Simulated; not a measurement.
# O8Te4, a composed functional: a self-consistent calculation at fixed positions

Program: an electronic-structure code (development build), plane waves with its own PAW datasets. The cell is disordered. It was generated, and needn't be a real material.

## Input

Lengths are in Å, energies in eV and positions fractional. Keys for the starting density, mixing and convergence are left out.

```yaml
crystal:
  lattice:
    - [5.704194, 0.715359, 0.287579]
    - [-0.543376, 5.766677, 0.402275]
    - [-0.702176, -0.502937, 5.938713]
  atoms:
    - { symbol: O, position: [0.784398, 0.476605, 0.569549] }
    - { symbol: Te, position: [0.077494, 0.271602, 0.211622] }
    - { symbol: O, position: [0.808173, 0.064073, 0.484407] }
    - { symbol: O, position: [0.252725, 0.798442, 0.251862] }
    - { symbol: O, position: [0.268864, 0.047863, 0.731582] }
    - { symbol: O, position: [0.914943, 0.209433, 0.794031] }
    - { symbol: Te, position: [0.57023, 0.056782, 0.091289] }
    - { symbol: Te, position: [0.474835, 0.553644, 0.891062] }
    - { symbol: O, position: [0.147358, 0.597762, 0.517477] }
    - { symbol: O, position: [0.79878, 0.696777, 0.2886] }
    - { symbol: O, position: [0.444403, 0.351205, 0.493685] }
    - { symbol: Te, position: [0.968441, 0.761291, 0.882427] }
kpoints:
  mp_grid: { grid: [3, 3, 3], shift: [0.0, 0.5, 0.5] }
magnetization:
  spin_polarized: false
scf:
  occupations: { method: fermi_dirac }
  lower_state_search: "off"
hamiltonian:
  pseudopotentials: { kind: paw }
  xc: { exchange: { rpw86: 0.77, slater: 0.23 }, correlation: lyp }
basis:
  ecutwfc: 420
```

## Result

- Free energy: -32379.4128 eV per cell, -2698.2844 eV per atom (its zero depends on the PAW datasets)
- Energy extrapolated to zero smearing: -32379.2199 eV per cell
- Valence electrons: 112
- k-points at the start of the run: 14
- Spin: not polarised

Electrons near each atom are the smooth valence density's integral over a sphere (radii in Å: O 0.95, Te 1.40). The spheres may overlap, only waves up to 11 Å⁻¹ are summed, and the values aren't ionic charges.

| Atom | Electrons |
|---|---|
| O 1 | 5.19 |
| Te 2 | 13.62 |
| O 3 | 5.22 |
| O 4 | 5.27 |
| O 5 | 5.25 |
| O 6 | 5.26 |
| Te 7 | 13.73 |
| Te 8 | 13.75 |
| O 9 | 5.21 |
| O 10 | 5.25 |
| O 11 | 5.21 |
| Te 12 | 13.66 |

Long-wave Fourier components of the smooth valence density, as its integral over the cell times exp(-iG·r), in electrons:

| h k l | d, Å | Re | Im |
|---|---|---|---|
| 0 0 1 | 5.983 | 12.6 | -0.70 |
| 0 1 0 | 5.803 | -2.49 | -0.82 |
| 1 0 0 | 5.736 | 6.44 | 1.21 |
| 1 0 -1 | 4.309 | -5.07 | 0.78 |
| 0 1 -1 | 4.168 | 15.9 | 14.1 |
| 0 1 1 | 4.163 | -0.02 | -0.62 |
| 1 1 0 | 4.150 | 0.84 | 6.78 |
| 1 -1 0 | 4.012 | 1.77 | 0.56 |
| 1 0 1 | 3.990 | -8.68 | -0.89 |
| 1 1 -1 | 3.504 | -0.53 | -14.4 |
| 1 -1 -1 | 3.417 | -9.36 | -6.26 |
| 1 1 1 | 3.324 | -4.34 | 17.2 |
| 1 -1 1 | 3.253 | 13.2 | 10.8 |
| 0 0 2 | 2.992 | -2.10 | 5.99 |

This state isn't known to be the ground state.
